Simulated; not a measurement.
# Se4In2Zn, ωPBEh: a self-consistent calculation at fixed positions

Program: an electronic-structure code (development build), plane waves with its own PAW datasets. The cell matches entry 1537376 of the Crystallography Open Database, at 1.047 times its volume per atom.

## Input

Lengths are in Å, energies in eV and positions fractional. Keys for the starting density, mixing and convergence are left out.

```yaml
crystal:
  lattice:
    - [0.0, 5.79984, 0.0]
    - [5.79984, 0.0, 0.0]
    - [2.89992, 2.89992, -5.798824]
  atoms:
    - { symbol: Se, position: [0.35, 0.39, 0.74] }
    - { symbol: Se, position: [0.61, 0.09, 0.26] }
    - { symbol: Se, position: [0.91, 0.87, 0.74] }
    - { symbol: Se, position: [0.13, 0.65, 0.26] }
    - { symbol: In, position: [0.75, 0.25, 0.5] }
    - { symbol: Zn, position: [0.0, 0.0, 0.0] }
    - { symbol: In, position: [0.5, 0.5, 0.0] }
kpoints:
  mp_grid: { grid: [2, 2, 2], shift: [0, 0, 0] }
magnetization:
  spin_polarized: false
scf:
  occupations: { method: fermi_dirac }
hamiltonian:
  pseudopotentials: { kind: paw }
  xc: wpbeh
basis:
  ecutwfc: 420
```

## Result

The hybrid ran on the mesh above. Its free energy and density were then corrected to a 4×4×3 mesh, by adding the change that a PBE run showed between the two meshes.

- Free energy: -36402.5338 eV per cell, -5200.3620 eV per atom (its zero depends on the PAW datasets)
- Valence electrons: 102
- k-points at the start of the run: 4
- Spin: not polarised

Electrons near each atom are the smooth valence density's integral over a sphere (radii in Å: Se 1.40, In 1.40, Zn 1.40). The spheres may overlap, only waves up to 11 Å⁻¹ are summed, and the values aren't ionic charges.

| Atom | Electrons |
|---|---|
| Se 1 | 15.03 |
| Se 2 | 15.03 |
| Se 3 | 15.03 |
| Se 4 | 15.03 |
| In 5 | 11.43 |
| Zn 6 | 11.25 |
| In 7 | 11.44 |

Long-wave Fourier components of the smooth valence density, as its integral over the cell times exp(-iG·r), in electrons:

| h k l | d, Å | Re | Im |
|---|---|---|---|
| 0 0 1 | 5.799 | 7.04 | 0.00 |
| 0 1 0 | 5.187 | 2.34 | -5.29 |
| 1 0 0 | 5.187 | 2.34 | 5.29 |
| 0 1 1 | 5.187 | 2.34 | 5.29 |
| 1 0 1 | 5.187 | 2.34 | -5.29 |
| 1 1 1 | 4.101 | 8.92 | 0.00 |
| 1 -1 0 | 4.101 | 8.92 | 0.00 |
| 1 1 0 | 3.348 | 25.4 | 45.7 |
| 1 1 2 | 3.348 | 25.4 | -45.7 |
| 1 -1 1 | 3.348 | 25.4 | 45.7 |
| 1 -1 -1 | 3.348 | 25.4 | -45.7 |
| 0 1 2 | 3.217 | -1.38 | -11.4 |
| 0 1 -1 | 3.217 | -1.38 | 11.4 |
| 1 0 2 | 3.217 | -1.38 | 11.4 |

This state isn't known to be the ground state.
